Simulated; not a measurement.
# MnPd2Ge, PBEsol: a self-consistent calculation at fixed positions

Program: an electronic-structure code (development build), plane waves with its own PAW datasets. The cell is a known structure type with other elements put in, then strained and with its atoms displaced. It was generated, and needn't be a real material.

## Input

Lengths are in Å, energies in eV and positions fractional. Keys for the starting density, mixing and convergence are left out.

```yaml
crystal:
  lattice:
    - [0.035433, 2.97765, 3.135235]
    - [3.100159, 0.031447, 3.139221]
    - [3.096525, 2.978002, 0.035081]
  atoms:
    - { symbol: Mn, position: [0.081779, 0.904909, 0.037914] }
    - { symbol: Pd, position: [0.204021, 0.298366, 0.156854] }
    - { symbol: Pd, position: [0.820093, 0.714613, 0.716195] }
    - { symbol: Ge, position: [0.506774, 0.517269, 0.481913] }
kpoints:
  mp_grid: { grid: [5, 5, 5], shift: [0.5, 0.5, 0.0] }
magnetization:
  spin_polarized: false
scf:
  occupations: { method: cold, width: 0.0941 }
  lower_state_search: "off"
hamiltonian:
  pseudopotentials: { kind: paw }
  xc: pbesol
basis:
  ecutwfc: 420
```

## Result

- Free energy: -21933.8033 eV per cell, -5483.4508 eV per atom (its zero depends on the PAW datasets)
- Energy extrapolated to zero smearing: -21933.8030 eV per cell
- Valence electrons: 65
- k-points at the start of the run: 63
- Spin: not polarised

Electrons near each atom are the smooth valence density's integral over a sphere (radii in Å: Mn 1.40, Pd 1.40, Ge 1.40). The spheres may overlap, only waves up to 11 Å⁻¹ are summed, and the values aren't ionic charges.

| Atom | Electrons |
|---|---|
| Mn 1 | 14.89 |
| Pd 2 | 17.75 |
| Pd 3 | 17.63 |
| Ge 4 | 13.28 |

Long-wave Fourier components of the smooth valence density, as the integral over the cell of the density times exp(-iG·r), in electrons:

| h k l | d, Å | Re | Im |
|---|---|---|---|
| 1 1 1 | 3.563 | -6.37 | -3.49 |
| 0 1 0 | 3.514 | -7.79 | 7.85 |
| 0 0 1 | 3.510 | 5.07 | -2.00 |
| 1 0 0 | 3.509 | 8.67 | -5.84 |
| 1 1 0 | 3.119 | -3.31 | 2.21 |
| 0 1 1 | 3.080 | -2.47 | -4.54 |
| 1 0 1 | 2.962 | -1.54 | -12.7 |
| 1 2 1 | 2.206 | 31.6 | 6.42 |
| 1 0 -1 | 2.178 | 30.0 | -10.9 |
| 2 1 1 | 2.159 | 26.7 | -2.94 |
| 1 1 2 | 2.146 | 26.3 | 6.62 |
| 0 1 -1 | 2.137 | 26.0 | -1.97 |
| 1 -1 0 | 2.124 | 24.0 | -7.05 |
| 2 2 1 | 1.883 | 5.19 | 1.62 |

This state isn't known to be the ground state. Spin polarisation was switched off, and a magnetic state may lie much lower.
